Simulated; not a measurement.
# AuGe3, PBE: a self-consistent calculation at fixed positions

Program: an electronic-structure code (development build), plane waves with its own PAW datasets. The cell is a known structure type with other elements put in, then strained and with its atoms displaced. It was generated, and needn't be a real material.

## Input

Lengths are in Å, energies in eV and positions fractional. Keys for the starting density, mixing and convergence are left out.

```yaml
crystal:
  lattice:
    - [4.059307, 0.079816, -0.051886]
    - [0.079816, 4.032386, 0.010276]
    - [-0.051886, 0.010276, 4.108991]
  atoms:
    - { symbol: Au, position: [0.957842, 0.926605, 0.967036] }
    - { symbol: Ge, position: [0.004302, 0.565906, 0.460494] }
    - { symbol: Ge, position: [0.545097, 0.028175, 0.491235] }
    - { symbol: Ge, position: [0.521695, 0.551633, 0.959169] }
kpoints:
  mp_grid: { grid: [5, 5, 5], shift: [0.0, 0.0, 0.5] }
magnetization:
  spin_polarized: false
scf:
  occupations: { method: gaussian, width: 0.1314 }
  lower_state_search: "off"
hamiltonian:
  pseudopotentials: { kind: paw }
  xc: pbe
basis:
  ecutwfc: 420
```

## Result

- Free energy: -26032.0601 eV per cell, -6508.0150 eV per atom (its zero depends on the PAW datasets)
- Energy extrapolated to zero smearing: -26032.0563 eV per cell
- Valence electrons: 61
- k-points at the start of the run: 63
- Spin: not polarised

Electrons near each atom are the smooth valence density's integral over a sphere (radii in Å: Au 1.40, Ge 1.40). The spheres may overlap, only waves up to 11 Å⁻¹ are summed, and the values aren't ionic charges.

| Atom | Electrons |
|---|---|
| Au 1 | 18.20 |
| Ge 2 | 13.04 |
| Ge 3 | 12.96 |
| Ge 4 | 13.02 |

Long-wave Fourier components of the smooth valence density, as its integral over the cell times exp(-iG·r), in electrons:

| h k l | d, Å | Re | Im |
|---|---|---|---|
| 0 0 1 | 4.108 | 2.93 | 2.44 |
| 1 0 0 | 4.056 | 3.26 | 8.07 |
| 0 1 0 | 4.030 | 3.05 | 12.4 |
| 1 0 -1 | 2.924 | 2.45 | 3.74 |
| 1 1 0 | 2.917 | -0.08 | 11.7 |
| 0 1 1 | 2.885 | -0.61 | 7.24 |
| 0 1 -1 | 2.869 | 1.29 | 4.39 |
| 1 0 1 | 2.850 | 0.63 | -0.19 |
| 1 -1 0 | 2.804 | 2.06 | -2.94 |
| 1 1 -1 | 2.394 | 27.9 | -10.3 |
| 1 1 1 | 2.363 | 29.1 | 0.83 |
| 1 -1 -1 | 2.340 | 32.6 | -4.27 |
| 1 -1 1 | 2.293 | 30.5 | 7.93 |
| 0 0 2 | 2.054 | 27.1 | 11.0 |

This state isn't known to be the ground state.
